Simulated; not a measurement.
# H4K2N2, Hartree-Fock: a self-consistent calculation at fixed positions

Program: an electronic-structure code (development build), plane waves with its own PAW datasets. The cell matches entry 1537494 of the Crystallography Open Database, at 1.008 times its volume per atom.

## Input

Lengths are in Å, energies in eV and positions fractional. Keys for the starting density, mixing and convergence are left out.

```yaml
crystal:
  lattice:
    - [4.598464, 0.0, 0.0]
    - [0.0, 3.91461, 0.0]
    - [-0.630579, 0.0, 6.207966]
  atoms:
    - { symbol: H, position: [0.29, 0.04, 0.88] }
    - { symbol: H, position: [0.71, 0.54, 0.12] }
    - { symbol: H, position: [0.71, 0.96, 0.12] }
    - { symbol: H, position: [0.29, 0.46, 0.88] }
    - { symbol: K, position: [0.228, 0.25, 0.295] }
    - { symbol: K, position: [0.772, 0.75, 0.705] }
    - { symbol: "N", position: [0.289, 0.25, 0.778] }
    - { symbol: "N", position: [0.711, 0.75, 0.222] }
kpoints:
  mp_grid: { grid: [3, 3, 2], shift: [0, 0, 0] }
magnetization:
  spin_polarized: false
scf:
  occupations: { method: cold, width: 0.0447 }
hamiltonian:
  pseudopotentials: { kind: paw }
  xc: hf
basis:
  ecutwfc: 420
```

## Result

The hybrid ran on the mesh above. Its free energy and density were then corrected to a 4×5×3 mesh, by adding the change that a PBE run showed between the two meshes.

- Free energy: -3862.2512 eV per cell, -482.7814 eV per atom (its zero depends on the PAW datasets)
- Valence electrons: 32
- k-points at the start of the run: 8
- Spin: not polarised

Electrons near each atom are the smooth valence density's integral over a sphere (radii in Å: H 0.66, K 1.40, N 1.02). The spheres may overlap, only waves up to 11 Å⁻¹ are summed, and the values aren't ionic charges.

| Atom | Electrons |
|---|---|
| H 1 | 0.96 |
| H 2 | 0.96 |
| H 3 | 0.96 |
| H 4 | 0.96 |
| K 5 | 7.82 |
| K 6 | 7.82 |
| N 7 | 5.20 |
| N 8 | 5.20 |

Long-wave Fourier components of the smooth valence density, as its integral over the cell times exp(-iG·r), in electrons:

| h k l | d, Å | Re | Im |
|---|---|---|---|
| 0 0 1 | 6.208 | -0.11 | 0.00 |
| 1 0 0 | 4.575 | -1.10 | 0.00 |
| 1 0 -1 | 3.875 | 0.39 | 0.00 |
| 1 0 1 | 3.517 | -2.84 | 0.00 |
| 0 1 1 | 3.311 | -2.20 | 0.00 |
| 0 1 -1 | 3.311 | 2.20 | 0.00 |
| 0 0 2 | 3.104 | -15.7 | 0.00 |
| 1 1 0 | 2.974 | -17.5 | 0.00 |
| 1 -1 0 | 2.974 | 17.5 | 0.00 |
| 1 1 -1 | 2.754 | 4.03 | 0.00 |
| 1 -1 -1 | 2.754 | -4.03 | 0.00 |
| 1 0 -2 | 2.698 | -8.54 | 0.00 |
| 1 1 1 | 2.616 | -1.68 | 0.00 |
| 1 -1 1 | 2.616 | 1.68 | 0.00 |

This state isn't known to be the ground state.
